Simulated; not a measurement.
# Os2Ga4, PBE0: a self-consistent calculation at fixed positions

Program: an electronic-structure code (development build), plane waves with its own PAW datasets. The cell matches entry 1522721 of the Crystallography Open Database, at 1.020 times its volume per atom.

## Input

Lengths are in Å, energies in eV and positions fractional. Keys for the starting density, mixing and convergence are left out.

```yaml
crystal:
  lattice:
    - [0.0, 4.771116, 0.0]
    - [0.0, -2.385558, 4.40221]
    - [4.148053, 2.385558, 0.0]
  atoms:
    - { symbol: Os, position: [0.0, 0.0, 0.0] }
    - { symbol: Os, position: [0.25, 0.5, 0.5] }
    - { symbol: Ga, position: [0.67, 0.0, 0.66] }
    - { symbol: Ga, position: [0.33, 0.0, 0.34] }
    - { symbol: Ga, position: [0.58, 0.5, 0.84] }
    - { symbol: Ga, position: [0.92, 0.5, 0.16] }
kpoints:
  mp_grid: { grid: [3, 3, 3], shift: [0, 0, 0] }
magnetization:
  spin_polarized: false
scf:
  occupations: { method: fermi_dirac }
hamiltonian:
  pseudopotentials: { kind: paw }
  xc: pbe0
basis:
  ecutwfc: 420
```

## Result

The hybrid ran on the mesh above. Its free energy and density were then corrected to a 5×4×4 mesh, by adding the change that a PBE run showed between the two meshes.

- Free energy: -37902.1146 eV per cell, -6317.0191 eV per atom (its zero depends on the PAW datasets)
- Valence electrons: 84
- k-points at the start of the run: 8
- Spin: not polarised

Electrons near each atom are the smooth valence density's integral over a sphere (radii in Å: Os 1.40, Ga 1.40). The spheres may overlap, only waves up to 11 Å⁻¹ are summed, and the values aren't ionic charges.

| Atom | Electrons |
|---|---|
| Os 1 | 14.94 |
| Os 2 | 14.94 |
| Ga 3 | 12.42 |
| Ga 4 | 12.42 |
| Ga 5 | 12.42 |
| Ga 6 | 12.42 |

Long-wave Fourier components of the smooth valence density, as its integral over the cell times exp(-iG·r), in electrons:

| h k l | d, Å | Re | Im |
|---|---|---|---|
| 1 0 0 | 3.744 | 1.31 | -1.31 |
| 1 0 1 | 3.744 | 1.31 | 1.31 |
| 1 -1 0 | 3.744 | 1.30 | 1.30 |
| 1 -1 1 | 3.744 | 1.30 | -1.30 |
| 0 1 1 | 3.019 | -1.15 | 0.00 |
| 0 1 -1 | 3.019 | -1.15 | 0.00 |
| 1 1 0 | 2.393 | -0.77 | -0.77 |
| 1 1 1 | 2.393 | -0.77 | 0.77 |
| 1 -2 0 | 2.393 | -0.77 | 0.77 |
| 1 -2 1 | 2.393 | -0.77 | -0.77 |
| 1 0 2 | 2.309 | 21.9 | -21.9 |
| 1 0 -1 | 2.309 | 21.9 | 21.9 |
| 1 -1 2 | 2.309 | 21.9 | 21.9 |
| 1 -1 -1 | 2.309 | 21.9 | -21.9 |

This state isn't known to be the ground state.
